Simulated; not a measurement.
# Nb2S2C, a composed functional: a self-consistent calculation at fixed positions

Program: an electronic-structure code (development build), plane waves with its own PAW datasets. The cell is strained, with displaced atoms. It was generated, and needn't be a real material.

## Input

Lengths are in Å, energies in eV and positions fractional. Keys for the starting density, mixing and convergence are left out.

```yaml
crystal:
  lattice:
    - [1.670521, 2.876501, 0.005515]
    - [-1.647265, 2.863074, 0.012164]
    - [-0.024992, -1.886728, 8.559043]
  atoms:
    - { symbol: Nb, position: [0.333202, 0.37188, 0.107802] }
    - { symbol: Nb, position: [0.684287, 0.529909, 0.886128] }
    - { symbol: S, position: [0.336522, 0.15661, 0.694146] }
    - { symbol: S, position: [0.79519, 0.798329, 0.296918] }
    - { symbol: C, position: [0.978743, 0.023096, 0.022601] }
kpoints:
  mp_grid: { grid: [6, 6, 2], shift: [0.0, 0.5, 0.5] }
magnetization:
  spin_polarized: false
scf:
  occupations: { method: gaussian, width: 0.0281 }
  lower_state_search: "off"
hamiltonian:
  pseudopotentials: { kind: paw }
  xc: { exchange: { slater: 0.36, pbe: 0.64 }, correlation: pbesol }
basis:
  ecutwfc: 420
```

## Result

- Free energy: -11031.1379 eV per cell, -2206.2276 eV per atom (its zero depends on the PAW datasets)
- Energy extrapolated to zero smearing: -11031.1377 eV per cell
- Valence electrons: 42
- k-points at the start of the run: 36
- Spin: not polarised

Electrons near each atom are the smooth valence density's integral over a sphere (radii in Å: Nb 1.40, S 1.32, C 1.06). The spheres may overlap, only waves up to 11 Å⁻¹ are summed, and the values aren't ionic charges.

| Atom | Electrons |
|---|---|
| Nb 1 | 12.24 |
| Nb 2 | 11.94 |
| S 3 | 5.34 |
| S 4 | 5.36 |
| C 5 | 4.35 |

Long-wave Fourier components of the smooth valence density, as its integral over the cell times exp(-iG·r), in electrons:

| h k l | d, Å | Re | Im |
|---|---|---|---|
| 0 0 1 | 8.565 | 18.4 | -0.29 |
| 0 0 2 | 4.282 | -0.04 | -1.11 |
| 1 0 0 | 2.864 | -4.06 | 0.84 |
| 0 0 3 | 2.855 | -0.39 | -1.01 |
| 1 1 -1 | 2.850 | -5.96 | -1.69 |
| 0 1 0 | 2.847 | -6.47 | -3.52 |
| 1 0 -1 | 2.813 | 1.29 | 2.19 |
| 1 1 0 | 2.804 | -2.34 | 1.12 |
| 0 1 -1 | 2.790 | -6.71 | -1.90 |
| 1 0 1 | 2.629 | -4.86 | -1.16 |
| 0 1 1 | 2.621 | -5.84 | -3.81 |
| 1 1 -2 | 2.614 | -5.50 | -3.12 |
| 1 0 -2 | 2.514 | 12.7 | -1.10 |
| 1 1 1 | 2.512 | 10.4 | 1.08 |

This state isn't known to be the ground state.
